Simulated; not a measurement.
# Pa4, r2SCAN: a self-consistent calculation at fixed positions

Program: an electronic-structure code (development build), plane waves with its own PAW datasets. The cell is a known structure type with other elements put in, at an estimated volume. It was generated, and needn't be a real material.

## Input

Lengths are in Å, energies in eV and positions fractional. Keys for the starting density, mixing and convergence are left out.

```yaml
crystal:
  lattice:
    - [1.661509, 2.877816, 0.0]
    - [-1.661509, 2.877816, 0.0]
    - [0.0, 0.0, 10.76107]
  atoms:
    - { symbol: Pa, position: [0.0, 0.0, 0.0] }
    - { symbol: Pa, position: [0.0, 0.0, 0.5] }
    - { symbol: Pa, position: [0.33333, 0.33334, 0.75] }
    - { symbol: Pa, position: [0.66666, 0.66667, 0.25] }
kpoints:
  mp_grid: { grid: [6, 6, 2], shift: [0.0, 0.0, 0.5] }
magnetization:
  spin_polarized: false
scf:
  occupations: { method: fermi_dirac }
  lower_state_search: "off"
hamiltonian:
  pseudopotentials: { kind: paw }
  xc: r2scan
basis:
  ecutwfc: 500
```

## Result

- Free energy: -54630.0568 eV per cell, -13657.5142 eV per atom (its zero depends on the PAW datasets)
- Energy extrapolated to zero smearing: -54629.9349 eV per cell
- Valence electrons: 52
- k-points at the start of the run: 7
- Spin: not polarised

Electrons near each atom are the smooth valence density's integral over a sphere (radii in Å: Pa 1.40). The spheres may overlap, only waves up to 11 Å⁻¹ are summed, and the values aren't ionic charges.

| Atom | Electrons |
|---|---|
| Pa 1 | 9.93 |
| Pa 2 | 9.93 |
| Pa 3 | 9.93 |
| Pa 4 | 9.93 |

Long-wave Fourier components of the smooth valence density, as its integral over the cell times exp(-iG·r), in electrons:

| h k l | d, Å | Re | Im |
|---|---|---|---|
| 0 1 0 | 2.878 | 4.30 | 0.00 |
| 1 0 0 | 2.878 | 4.30 | 0.00 |
| 1 1 0 | 2.878 | 4.30 | 0.00 |
| 0 1 1 | 2.780 | 6.89 | 0.00 |
| 0 1 -1 | 2.780 | -6.89 | 0.00 |
| 1 0 1 | 2.780 | 6.89 | 0.00 |
| 1 0 -1 | 2.780 | -6.89 | 0.00 |
| 1 1 1 | 2.780 | -6.89 | 0.00 |
| 1 1 -1 | 2.780 | 6.89 | 0.00 |
| 0 0 4 | 2.690 | 14.7 | 0.00 |
| 0 1 2 | 2.538 | 9.62 | 0.00 |
| 0 1 -2 | 2.538 | 9.62 | 0.00 |
| 1 0 2 | 2.538 | 9.62 | 0.00 |
| 1 0 -2 | 2.538 | 9.62 | 0.00 |

This state isn't known to be the ground state.
